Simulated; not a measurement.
# SmS2Rb, r2SCAN: a self-consistent calculation at fixed positions

Program: an electronic-structure code (development build), plane waves with its own PAW datasets. The cell is strained, with displaced atoms. It was generated, and needn't be a real material.

## Input

Lengths are in Å, energies in eV and positions fractional. Keys for the starting density, mixing and convergence are left out.

```yaml
crystal:
  lattice:
    - [2.043272, 3.564956, 0.043873]
    - [-2.150295, 3.626746, -0.026613]
    - [0.165428, -2.378889, 7.685497]
  atoms:
    - { symbol: Sm, position: [0.414361, 0.54221, 0.517478] }
    - { symbol: S, position: [0.168156, 0.164241, 0.673224] }
    - { symbol: S, position: [0.814204, 0.688023, 0.292654] }
    - { symbol: Rb, position: [0.997057, 0.952019, 0.982625] }
kpoints:
  mp_grid: { grid: [5, 5, 3], shift: [0.5, 0.0, 0.5] }
magnetization:
  spin_polarized: false
scf:
  occupations: { method: fermi_dirac }
  lower_state_search: standard
hamiltonian:
  pseudopotentials: { kind: paw }
  xc: r2scan
basis:
  ecutwfc: 500
```

## Result

- Free energy: -13349.8812 eV per cell, -3337.4703 eV per atom (its zero depends on the PAW datasets)
- Energy extrapolated to zero smearing: -13349.7663 eV per cell
- Valence electrons: 37
- k-points at the start of the run: 38
- Spin: not polarised

Electrons near each atom are the smooth valence density's integral over a sphere (radii in Å: Sm 1.40, S 1.32, Rb 1.40). The spheres may overlap, only waves up to 11 Å⁻¹ are summed, and the values aren't ionic charges.

| Atom | Electrons |
|---|---|
| Sm 1 | 13.75 |
| S 2 | 5.53 |
| S 3 | 5.33 |
| Rb 4 | 7.48 |

Long-wave Fourier components of the smooth valence density, as its integral over the cell times exp(-iG·r), in electrons:

| h k l | d, Å | Re | Im |
|---|---|---|---|
| 0 0 1 | 7.688 | -10.4 | 1.88 |
| 0 0 2 | 3.844 | 10.1 | -2.32 |
| 0 1 0 | 3.608 | -4.29 | 4.41 |
| 1 0 0 | 3.549 | -0.35 | -4.88 |
| 1 1 -1 | 3.549 | -5.33 | -3.08 |
| 0 1 -1 | 3.523 | 8.54 | -2.93 |
| 1 1 0 | 3.437 | 9.03 | 1.30 |
| 1 0 -1 | 3.384 | 5.95 | 5.74 |
| 1 0 1 | 3.082 | 16.1 | 4.85 |
| 0 1 1 | 3.058 | 16.3 | 1.25 |
| 1 1 -2 | 3.043 | 17.2 | 6.24 |
| 0 1 -2 | 2.909 | -1.34 | 1.56 |
| 1 1 1 | 2.843 | -1.44 | 2.54 |
| 1 0 -2 | 2.783 | -0.78 | -6.53 |

This state isn't known to be the ground state.
